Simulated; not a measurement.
# Sr2CuBrN2, a composed functional: a self-consistent calculation at fixed positions

Program: an electronic-structure code (development build), plane waves with its own PAW datasets. The cell is a known structure type with other elements put in, at an estimated volume. It was generated, and needn't be a real material.

## Input

Lengths are in Å, energies in eV and positions fractional. Keys for the starting density, mixing and convergence are left out.

```yaml
crystal:
  lattice:
    - [2.017914, 3.495126, 0.0]
    - [-2.017914, 3.495126, 0.0]
    - [-2.017914, 1.165039, 9.532748]
  atoms:
    - { symbol: Sr, position: [0.7467, 0.5066, 0.2401] }
    - { symbol: Sr, position: [0.2533, 0.4934, 0.7599] }
    - { symbol: Cu, position: [0.5, 0.0, 0.5], spin: 1.0 }
    - { symbol: Br, position: [0.0, 0.0, 0.0] }
    - { symbol: "N", position: [0.436, 0.128, 0.308] }
    - { symbol: "N", position: [0.564, 0.872, 0.692] }
kpoints:
  mp_grid: { grid: [3, 3, 1], shift: [0, 0, 0] }
magnetization:
  spin_polarized: true
scf:
  occupations: { method: gaussian, width: 0.0177 }
hamiltonian:
  pseudopotentials: { kind: paw }
  xc: { exchange: pbe, correlation: pbe, exx: { coeff: 0.312 } }
basis:
  ecutwfc: 420
```

## Result

The hybrid ran on the mesh above. Its free energy and density were then corrected to a 5×5×2 mesh, by adding the change that a PBE run showed between the two meshes.

- Free energy: -17274.6824 eV per cell, -2879.1137 eV per atom (its zero depends on the PAW datasets)
- Valence electrons: 56
- Spin: collinear
- Total spin moment of the cell: about 2.0 μB

Electrons near each atom are the smooth valence density's integral over a sphere (radii in Å: Sr 1.40, Cu 1.40, Br 1.40, N 1.02). The spheres may overlap, only waves up to 11 Å⁻¹ are summed, and the values aren't ionic charges. The spin moments are the program's own, from other spheres that don't overlap.

| Atom | Electrons | Spin moment, μB |
|---|---|---|
| Sr 1 | 8.14 | 0.03 |
| Sr 2 | 8.14 | 0.03 |
| Cu 3 | 19.12 | 0.37 |
| Br 4 | 6.14 | 0.01 |
| N 5 | 4.77 | 0.57 |
| N 6 | 4.77 | 0.57 |

Long-wave Fourier components of the smooth valence density, as its integral over the cell times exp(-iG·r), in electrons:

| h k l | d, Å | Re | Im |
|---|---|---|---|
| 0 0 1 | 9.533 | -14.3 | 0.00 |
| 0 0 2 | 4.766 | 1.40 | 0.00 |
| 0 1 1 | 3.469 | -19.2 | 0.00 |
| 1 0 0 | 3.469 | -19.2 | 0.08 |
| 1 1 0 | 3.469 | -19.2 | 0.08 |
| 0 1 0 | 3.395 | 13.6 | 0.00 |
| 1 0 -1 | 3.395 | 13.5 | 0.08 |
| 1 1 1 | 3.395 | 13.5 | 0.07 |
| 0 0 3 | 3.178 | -7.11 | 0.00 |
| 0 1 2 | 3.140 | 27.4 | 0.00 |
| 1 0 1 | 3.140 | 27.4 | -0.13 |
| 1 1 -1 | 3.140 | 27.4 | -0.12 |
| 1 1 2 | 2.982 | -9.56 | -0.15 |
| 0 1 -1 | 2.982 | -9.56 | 0.00 |

This state isn't known to be the ground state.
